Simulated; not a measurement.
# Cl8Li4Mg2, r2SCAN: a self-consistent calculation at fixed positions

Program: an electronic-structure code (development build), plane waves with its own PAW datasets. The cell is a known structure type with other elements put in, at an estimated volume. It was generated, and needn't be a real material.

## Input

Lengths are in Å, energies in eV and positions fractional. Keys for the starting density, mixing and convergence are left out.

```yaml
crystal:
  lattice:
    - [0.0, 5.16048, 5.16048]
    - [5.16048, 0.0, 5.16048]
    - [5.16048, 5.16048, 0.0]
  atoms:
    - { symbol: Cl, position: [0.25286, 0.25286, 0.25286] }
    - { symbol: Cl, position: [0.25858, 0.74714, 0.74714] }
    - { symbol: Cl, position: [0.25286, 0.25286, 0.74142] }
    - { symbol: Cl, position: [0.74714, 0.25858, 0.74714] }
    - { symbol: Cl, position: [0.74142, 0.25286, 0.25286] }
    - { symbol: Cl, position: [0.74714, 0.74714, 0.74714] }
    - { symbol: Cl, position: [0.25286, 0.74142, 0.25286] }
    - { symbol: Cl, position: [0.74714, 0.74714, 0.25858] }
    - { symbol: Li, position: [0.5, 0.5, 0.5] }
    - { symbol: Li, position: [0.0, 0.5, 0.5] }
    - { symbol: Li, position: [0.5, 0.5, 0.0] }
    - { symbol: Li, position: [0.5, 0.0, 0.5] }
    - { symbol: Mg, position: [0.125, 0.125, 0.125] }
    - { symbol: Mg, position: [0.875, 0.875, 0.875] }
kpoints:
  mp_grid: { grid: [3, 3, 3], shift: [0.0, 0.0, 0.0] }
magnetization:
  spin_polarized: false
scf:
  occupations: { method: fermi_dirac }
  lower_state_search: "off"
hamiltonian:
  pseudopotentials: { kind: paw }
  xc: r2scan
basis:
  ecutwfc: 500
```

## Result

- Free energy: -13370.4126 eV per cell, -955.0295 eV per atom (its zero depends on the PAW datasets)
- Energy extrapolated to zero smearing: -13370.4126 eV per cell
- Valence electrons: 88
- k-points at the start of the run: 4
- Spin: not polarised

Electrons near each atom are the smooth valence density's integral over a sphere (radii in Å: Cl 1.28, Li 1.40, Mg 1.40). The spheres may overlap, only waves up to 11 Å⁻¹ are summed, and the values aren't ionic charges.

| Atom | Electrons |
|---|---|
| Cl 1 | 6.31 |
| Cl 2 | 6.31 |
| Cl 3 | 6.31 |
| Cl 4 | 6.31 |
| Cl 5 | 6.31 |
| Cl 6 | 6.31 |
| Cl 7 | 6.31 |
| Cl 8 | 6.31 |
| Li 9 | 2.66 |
| Li 10 | 2.66 |
| Li 11 | 2.66 |
| Li 12 | 2.66 |
| Mg 13 | 9.34 |
| Mg 14 | 9.34 |

Long-wave Fourier components of the smooth valence density, as its integral over the cell times exp(-iG·r), in electrons:

| h k l | d, Å | Re | Im |
|---|---|---|---|
| 0 0 1 | 5.959 | 6.21 | 0.00 |
| 0 1 0 | 5.959 | 6.21 | 0.00 |
| 1 0 0 | 5.959 | 6.21 | 0.00 |
| 1 1 1 | 5.959 | -6.21 | 0.00 |
| 0 1 -1 | 3.649 | 15.1 | 0.00 |
| 1 0 -1 | 3.649 | 15.1 | 0.00 |
| 1 1 2 | 3.649 | -15.1 | 0.00 |
| 1 2 1 | 3.649 | -15.1 | 0.00 |
| 1 -1 0 | 3.649 | 15.1 | 0.00 |
| 2 1 1 | 3.649 | -15.1 | 0.00 |
| 0 1 2 | 3.112 | -13.6 | 0.00 |
| 0 2 1 | 3.112 | -13.6 | 0.00 |
| 1 0 2 | 3.112 | -13.6 | 0.00 |
| 1 1 -1 | 3.112 | 13.6 | 0.00 |

This state isn't known to be the ground state.
